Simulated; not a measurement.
# Fe6Se8, PBE +U: a self-consistent calculation at fixed positions

Program: an electronic-structure code (development build), plane waves with its own PAW datasets. The cell is a known structure type with other elements put in, then strained and with its atoms displaced. It was generated, and needn't be a real material.

## Input

Lengths are in Å, energies in eV and positions fractional. Keys for the starting density, mixing and convergence are left out.

```yaml
crystal:
  lattice:
    - [0.033721, 4.816963, 5.029709]
    - [5.244524, -0.048607, 5.112037]
    - [5.034673, 4.689439, 0.161244]
  atoms:
    - { symbol: Fe, position: [0.986858, 0.026306, 0.990951], spin: 4.0 }
    - { symbol: Fe, position: [0.256658, 0.237718, 0.251588], spin: -4.0 }
    - { symbol: Fe, position: [0.137621, 0.615186, 0.607018], spin: 4.0 }
    - { symbol: Fe, position: [0.623603, 0.626812, 0.118037], spin: -4.0 }
    - { symbol: Fe, position: [0.615787, 0.136069, 0.620444], spin: 4.0 }
    - { symbol: Fe, position: [0.6244, 0.651689, 0.613677], spin: -4.0 }
    - { symbol: Se, position: [0.401464, 0.365832, 0.345612] }
    - { symbol: Se, position: [0.40355, 0.85363, 0.868538] }
    - { symbol: Se, position: [0.384921, 0.361915, 0.886719] }
    - { symbol: Se, position: [0.905347, 0.35838, 0.852428] }
    - { symbol: Se, position: [0.868823, 0.360571, 0.392766] }
    - { symbol: Se, position: [0.879426, 0.883852, 0.888678] }
    - { symbol: Se, position: [0.372311, 0.875807, 0.380783] }
    - { symbol: Se, position: [0.871054, 0.856914, 0.399378] }
kpoints:
  mp_grid: { grid: [3, 3, 3], shift: [0.5, 0.5, 0.5] }
magnetization:
  spin_polarized: true
scf:
  occupations: { method: fermi_dirac, width: 0.1383 }
hamiltonian:
  pseudopotentials: { kind: paw }
  xc: pbe
  hubbard:
    projectors: all-electron-ortho-atomic
    sites: [{ species: Fe, l: d, u_eff: 5.04 }]
basis:
  ecutwfc: 420
```

## Result

- Free energy: -70617.8029 eV per cell, -5044.1288 eV per atom (its zero depends on the PAW datasets)
- Energy extrapolated to zero smearing: -70617.6358 eV per cell
- Valence electrons: 224
- k-points at the start of the run: 14
- Spin: collinear

Electrons near each atom are the smooth valence density's integral over a sphere (radii in Å: Fe 1.40, Se 1.40). The spheres may overlap, only waves up to 11 Å⁻¹ are summed, and the values aren't ionic charges. The spin moments are the program's own, from other spheres that don't overlap.

| Atom | Electrons | Spin moment, μB |
|---|---|---|
| Fe 1 | 16.68 | 2.48 |
| Fe 2 | 16.72 | -2.56 |
| Fe 3 | 15.55 | 3.12 |
| Fe 4 | 15.60 | -3.10 |
| Fe 5 | 15.64 | 3.10 |
| Fe 6 | 15.79 | -3.02 |
| Se 7 | 15.43 | 0.01 |
| Se 8 | 15.37 | -0.01 |
| Se 9 | 15.48 | 0.02 |
| Se 10 | 15.65 | -0.03 |
| Se 11 | 15.28 | 0.04 |
| Se 12 | 15.34 | -0.05 |
| Se 13 | 15.40 | 0.03 |
| Se 14 | 15.43 | -0.05 |

Long-wave Fourier components of the smooth valence density, as its integral over the cell times exp(-iG·r), in electrons:

| h k l | d, Å | Re | Im |
|---|---|---|---|
| 0 1 0 | 5.847 | -2.90 | 2.39 |
| 1 1 1 | 5.774 | -0.19 | -5.43 |
| 1 0 0 | 5.733 | -10.3 | 8.08 |
| 0 0 1 | 5.535 | -8.81 | 6.44 |
| 0 1 1 | 5.116 | 0.04 | -2.51 |
| 1 1 0 | 4.985 | -1.34 | -1.54 |
| 1 0 1 | 4.775 | -3.27 | 2.95 |
| 1 2 1 | 3.660 | 25.4 | 9.08 |
| 1 -1 0 | 3.555 | 25.1 | 6.56 |
| 1 0 -1 | 3.487 | 24.0 | -5.86 |
| 2 1 1 | 3.479 | 24.9 | 4.91 |
| 1 1 2 | 3.429 | 25.0 | 7.25 |
| 0 1 -1 | 3.419 | 23.9 | -5.85 |
| 0 2 1 | 3.127 | 26.2 | 21.1 |

A later search on this cell and these settings reached a state 30 meV per atom lower, so the state above isn't the ground state.
